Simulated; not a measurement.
# Na2Ti2S4, PBE: a self-consistent calculation at fixed positions

Program: an electronic-structure code (development build), plane waves with its own PAW datasets. The cell is a known structure type with other elements put in, at an estimated volume. It was generated, and needn't be a real material.

## Input

Lengths are in Å, energies in eV and positions fractional. Keys for the starting density, mixing and convergence are left out.

```yaml
crystal:
  lattice:
    - [1.82434032, 3.15984424, 0.0]
    - [-1.82434032, 3.15984424, 0.0]
    - [0.0, -4.21312498, 13.18907688]
  atoms:
    - { symbol: Na, position: [0.5, 0.5, 0.25] }
    - { symbol: Na, position: [0.5, 0.5, 0.75] }
    - { symbol: Ti, position: [0.0, 0.0, 0.0], spin: 1.0 }
    - { symbol: Ti, position: [0.0, 0.0, 0.5], spin: -1.0 }
    - { symbol: S, position: [0.2655, 0.2655, 0.39825] }
    - { symbol: S, position: [0.2655, 0.2655, 0.89825] }
    - { symbol: S, position: [0.7345, 0.7345, 0.10175] }
    - { symbol: S, position: [0.7345, 0.7345, 0.60175] }
kpoints:
  mp_grid: { grid: [6, 6, 2], shift: [0.0, 0.0, 0.0] }
magnetization:
  spin_polarized: true
  magnetic_field: 19.39
scf:
  occupations: { method: cold, width: 0.0152 }
hamiltonian:
  pseudopotentials: { kind: paw }
  xc: pbe
basis:
  ecutwfc: 420
```

## Result

- Free energy: -11591.2781 eV per cell, -1448.9098 eV per atom (its zero depends on the PAW datasets)
- Energy extrapolated to zero smearing: -11591.2780 eV per cell
- Valence electrons: 66
- k-points at the start of the run: 26
- Spin: collinear
- Total spin moment of the cell: about 0.0 μB

Electrons near each atom are the smooth valence density's integral over a sphere (radii in Å: Na 1.40, Ti 1.40, S 1.32). The spheres may overlap, only waves up to 11 Å⁻¹ are summed, and the values aren't ionic charges. The spin moments are the program's own, from other spheres that don't overlap.

| Atom | Electrons | Spin moment, μB |
|---|---|---|
| Na 1 | 8.28 | 0.00 |
| Na 2 | 8.28 | 0.00 |
| Ti 3 | 10.90 | 0.74 |
| Ti 4 | 10.90 | -0.74 |
| S 5 | 5.44 | 0.01 |
| S 6 | 5.44 | -0.01 |
| S 7 | 5.44 | -0.01 |
| S 8 | 5.44 | 0.01 |

Long-wave Fourier components of the smooth valence density, as its integral over the cell times exp(-iG·r), in electrons:

| h k l | d, Å | Re | Im |
|---|---|---|---|
| 0 0 2 | 6.595 | 10.6 | 0.00 |
| 0 0 4 | 3.297 | 18.8 | 0.00 |
| 0 1 0 | 3.120 | 0.34 | 0.00 |
| 1 0 0 | 3.120 | 0.34 | 0.00 |
| 1 1 -2 | 3.120 | 0.34 | 0.00 |
| 0 1 -2 | 3.010 | 17.3 | 0.00 |
| 1 0 -2 | 3.010 | 17.3 | 0.00 |
| 1 1 0 | 3.010 | 17.3 | 0.00 |
| 1 0 2 | 2.663 | 33.5 | 0.00 |
| 0 1 2 | 2.663 | 33.5 | 0.00 |
| 1 1 -4 | 2.663 | 33.5 | 0.00 |
| 0 1 -4 | 2.469 | -3.22 | 0.00 |
| 1 0 -4 | 2.469 | -3.22 | 0.00 |
| 1 1 2 | 2.469 | -3.22 | 0.00 |

This state isn't known to be the ground state.
